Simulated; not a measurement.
# Mg8Ca4, PBE: a self-consistent calculation at fixed positions

Program: an electronic-structure code (development build), plane waves with its own PAW datasets. The cell is strained, with displaced atoms. It was generated, and needn't be a real material.

## Input

Lengths are in Å, energies in eV and positions fractional. Keys for the starting density, mixing and convergence are left out.

```yaml
crystal:
  lattice:
    - [3.22648, 5.500631, 0.06626]
    - [-3.043164, 5.394793, -0.045407]
    - [0.181149, 0.019531, 9.827208]
  atoms:
    - { symbol: Mg, position: [0.004514, 0.020763, 0.014586] }
    - { symbol: Mg, position: [0.971381, 0.059205, 0.504201] }
    - { symbol: Mg, position: [0.839569, 0.795175, 0.237628] }
    - { symbol: Mg, position: [0.147486, 0.703783, 0.760812] }
    - { symbol: Mg, position: [0.342976, 0.843038, 0.242112] }
    - { symbol: Mg, position: [0.175309, 0.14633, 0.751008] }
    - { symbol: Mg, position: [0.835765, 0.33027, 0.274129] }
    - { symbol: Mg, position: [0.661502, 0.131979, 0.750879] }
    - { symbol: Ca, position: [0.334505, 0.351923, 0.078336] }
    - { symbol: Ca, position: [0.64183, 0.679704, 0.555282] }
    - { symbol: Ca, position: [0.363857, 0.351934, 0.440421] }
    - { symbol: Ca, position: [0.661792, 0.661386, 0.944913] }
kpoints:
  mp_grid: { grid: [3, 4, 2], shift: [0.0, 0.5, 0.0] }
magnetization:
  spin_polarized: false
scf:
  occupations: { method: fermi_dirac }
  lower_state_search: "off"
hamiltonian:
  pseudopotentials: { kind: paw }
  xc: pbe
basis:
  ecutwfc: 420
```

## Result

- Free energy: -22658.6025 eV per cell, -1888.2169 eV per atom (its zero depends on the PAW datasets)
- Energy extrapolated to zero smearing: -22658.4792 eV per cell
- Valence electrons: 120
- k-points at the start of the run: 12
- Spin: not polarised

Electrons near each atom are the smooth valence density's integral over a sphere (radii in Å: Mg 1.40, Ca 1.40). The spheres may overlap, only waves up to 11 Å⁻¹ are summed, and the values aren't ionic charges.

| Atom | Electrons |
|---|---|
| Mg 1 | 8.89 |
| Mg 2 | 8.92 |
| Mg 3 | 8.88 |
| Mg 4 | 8.88 |
| Mg 5 | 8.90 |
| Mg 6 | 8.89 |
| Mg 7 | 8.96 |
| Mg 8 | 8.87 |
| Ca 9 | 8.37 |
| Ca 10 | 8.38 |
| Ca 11 | 8.38 |
| Ca 12 | 8.37 |

Long-wave Fourier components of the smooth valence density, as its integral over the cell times exp(-iG·r), in electrons:

| h k l | d, Å | Re | Im |
|---|---|---|---|
| 0 0 1 | 9.822 | 0.04 | -1.98 |
| 1 0 0 | 5.510 | 7.78 | 1.68 |
| 1 1 0 | 5.445 | 11.2 | -3.76 |
| 0 1 0 | 5.353 | 11.4 | -0.12 |
| 0 0 2 | 4.911 | -12.1 | -1.46 |
| 1 0 1 | 4.876 | 6.91 | -2.69 |
| 1 1 1 | 4.769 | -7.28 | 2.12 |
| 0 1 -1 | 4.759 | -2.19 | -1.75 |
| 1 1 -1 | 4.756 | 3.80 | 0.41 |
| 1 0 -1 | 4.739 | -3.14 | -3.44 |
| 0 1 1 | 4.643 | 4.07 | 10.7 |
| 1 0 2 | 3.729 | -5.48 | 2.77 |
| 0 1 -2 | 3.673 | -7.57 | -0.88 |
| 1 1 2 | 3.652 | 5.09 | -0.99 |

This state isn't known to be the ground state.
